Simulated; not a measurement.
# Gd2N4H8, a composed functional: a self-consistent calculation at fixed positions

Program: an electronic-structure code (development build), plane waves with its own PAW datasets. The cell is a known structure type with other elements put in, at an estimated volume. It was generated, and needn't be a real material.

## Input

Lengths are in Å, energies in eV and positions fractional. Keys for the starting density, mixing and convergence are left out.

```yaml
crystal:
  lattice:
    - [0.0, 5.430122, 0.0]
    - [5.430122, 0.0, 0.0]
    - [2.715061, 2.715061, -5.434107]
  atoms:
    - { symbol: Gd, position: [0.0, 0.0, 0.0] }
    - { symbol: Gd, position: [0.75, 0.25, 0.5] }
    - { symbol: "N", position: [0.24, 0.24, 0.52] }
    - { symbol: "N", position: [0.99, 0.49, 0.02] }
    - { symbol: "N", position: [0.51, 0.01, 0.98] }
    - { symbol: "N", position: [0.76, 0.76, 0.48] }
    - { symbol: H, position: [0.86, 0.7, 0.6] }
    - { symbol: H, position: [0.45, 0.79, 0.1] }
    - { symbol: H, position: [0.54, 0.7, 0.6] }
    - { symbol: H, position: [0.45, 0.11, 0.1] }
    - { symbol: H, position: [0.89, 0.55, 0.9] }
    - { symbol: H, position: [0.3, 0.14, 0.4] }
    - { symbol: H, position: [0.21, 0.55, 0.9] }
    - { symbol: H, position: [0.3, 0.46, 0.4] }
kpoints:
  mp_grid: { grid: [4, 4, 4], shift: [0.0, 0.0, 0.0] }
magnetization:
  spin_polarized: false
scf:
  occupations: { method: fermi_dirac, width: 0.0102 }
  lower_state_search: "off"
hamiltonian:
  pseudopotentials: { kind: paw }
  xc: { exchange: { rpw86: 0.8, pbe: 0.2 }, correlation: lyp }
basis:
  ecutwfc: 420
```

## Result

- Free energy: -20424.7820 eV per cell, -1458.9130 eV per atom (its zero depends on the PAW datasets)
- Energy extrapolated to zero smearing: -20424.7803 eV per cell
- Valence electrons: 64
- k-points at the start of the run: 13
- Spin: not polarised

Electrons near each atom are the smooth valence density's integral over a sphere (radii in Å: Gd 1.40, N 1.02, H 0.66). The spheres may overlap, only waves up to 11 Å⁻¹ are summed, and the values aren't ionic charges.

| Atom | Electrons |
|---|---|
| Gd 1 | 15.79 |
| Gd 2 | 15.79 |
| N 3 | 5.11 |
| N 4 | 5.11 |
| N 5 | 5.11 |
| N 6 | 5.11 |
| H 7 | 0.86 |
| H 8 | 0.86 |
| H 9 | 0.86 |
| H 10 | 0.86 |
| H 11 | 0.86 |
| H 12 | 0.86 |
| H 13 | 0.86 |
| H 14 | 0.86 |

Long-wave Fourier components of the smooth valence density, as its integral over the cell times exp(-iG·r), in electrons:

| h k l | d, Å | Re | Im |
|---|---|---|---|
| 0 1 0 | 4.858 | 13.4 | -13.4 |
| 0 1 1 | 4.858 | 13.4 | 13.4 |
| 1 0 0 | 4.858 | 13.4 | 13.4 |
| 1 0 1 | 4.858 | 13.4 | -13.4 |
| 1 1 0 | 3.136 | 5.43 | 0.00 |
| 1 1 2 | 3.136 | 5.43 | 0.00 |
| 1 -1 1 | 3.136 | 5.43 | 0.00 |
| 1 -1 -1 | 3.136 | 5.43 | 0.00 |
| 0 1 2 | 3.014 | 10.4 | -10.4 |
| 0 1 -1 | 3.014 | 10.4 | 10.4 |
| 1 0 2 | 3.014 | 10.4 | 10.4 |
| 1 0 -1 | 3.014 | 10.4 | -10.4 |
| 0 0 2 | 2.717 | 33.3 | 0.00 |
| 0 2 1 | 2.715 | 33.7 | 0.00 |

A later search on this cell and these settings reached a state 38 meV per atom lower, so the state above isn't the ground state.
